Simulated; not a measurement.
# Cu2S2, PBE +U: a self-consistent calculation at fixed positions

Program: an electronic-structure code (development build), plane waves with its own PAW datasets. The cell is a known structure type with other elements put in, at an estimated volume. It was generated, and needn't be a real material.

## Input

Lengths are in Å, energies in eV and positions fractional. Keys for the starting density, mixing and convergence are left out.

```yaml
crystal:
  lattice:
    - [5.11797208, 2.55898604, 2.55898604]
    - [2.55898604, 5.11797208, 2.55898604]
    - [2.55898604, 2.55898604, 5.11797208]
  atoms:
    - { symbol: Cu, position: [0.0, 0.0, 0.0], spin: 1.0 }
    - { symbol: Cu, position: [0.5, 0.5, 0.5], spin: 1.0 }
    - { symbol: S, position: [0.25, 0.25, 0.25] }
    - { symbol: S, position: [0.75, 0.75, 0.75] }
kpoints:
  mp_grid: { grid: [6, 6, 6], shift: [0.5, 0.5, 0.5] }
magnetization:
  spin_polarized: true
scf:
  occupations: { method: fermi_dirac, width: 0.066 }
hamiltonian:
  pseudopotentials: { kind: paw }
  xc: pbe
  hubbard:
    projectors: all-electron-ortho-atomic
    sites: [{ species: Cu, l: d, u_eff: 5.14 }]
basis:
  ecutwfc: 420
```

## Result

- Free energy: -15052.9702 eV per cell, -3763.2425 eV per atom (its zero depends on the PAW datasets)
- Energy extrapolated to zero smearing: -15052.9503 eV per cell
- Valence electrons: 50
- k-points at the start of the run: 28
- Spin: collinear, with every site's spin moment under 0.01 μB

Electrons near each atom are the smooth valence density's integral over a sphere (radii in Å: Cu 1.40, S 1.32). The spheres may overlap, only waves up to 11 Å⁻¹ are summed, and the values aren't ionic charges.

| Atom | Electrons |
|---|---|
| Cu 1 | 18.32 |
| Cu 2 | 18.32 |
| S 3 | 5.21 |
| S 4 | 5.21 |

Long-wave Fourier components of the smooth valence density, as its integral over the cell times exp(-iG·r), in electrons:

| h k l | d, Å | Re | Im |
|---|---|---|---|
| 1 0 1 | 2.955 | 23.9 | 0.00 |
| 0 1 1 | 2.955 | 23.9 | 0.00 |
| 1 1 0 | 2.955 | 23.9 | 0.00 |
| 2 2 2 | 2.955 | 23.9 | 0.00 |
| 1 1 2 | 2.559 | 30.5 | 0.00 |
| 1 2 1 | 2.559 | 30.5 | 0.00 |
| 2 1 1 | 2.559 | 30.5 | 0.00 |
| 0 1 -1 | 1.810 | 21.9 | 0.00 |
| 1 -1 0 | 1.810 | 21.9 | 0.00 |
| 1 0 -1 | 1.810 | 21.9 | 0.00 |
| 3 3 2 | 1.810 | 21.9 | 0.00 |
| 2 3 3 | 1.810 | 21.9 | 0.00 |
| 3 2 3 | 1.810 | 21.9 | 0.00 |
| 0 0 2 | 1.543 | 17.9 | 0.00 |

This state isn't known to be the ground state.
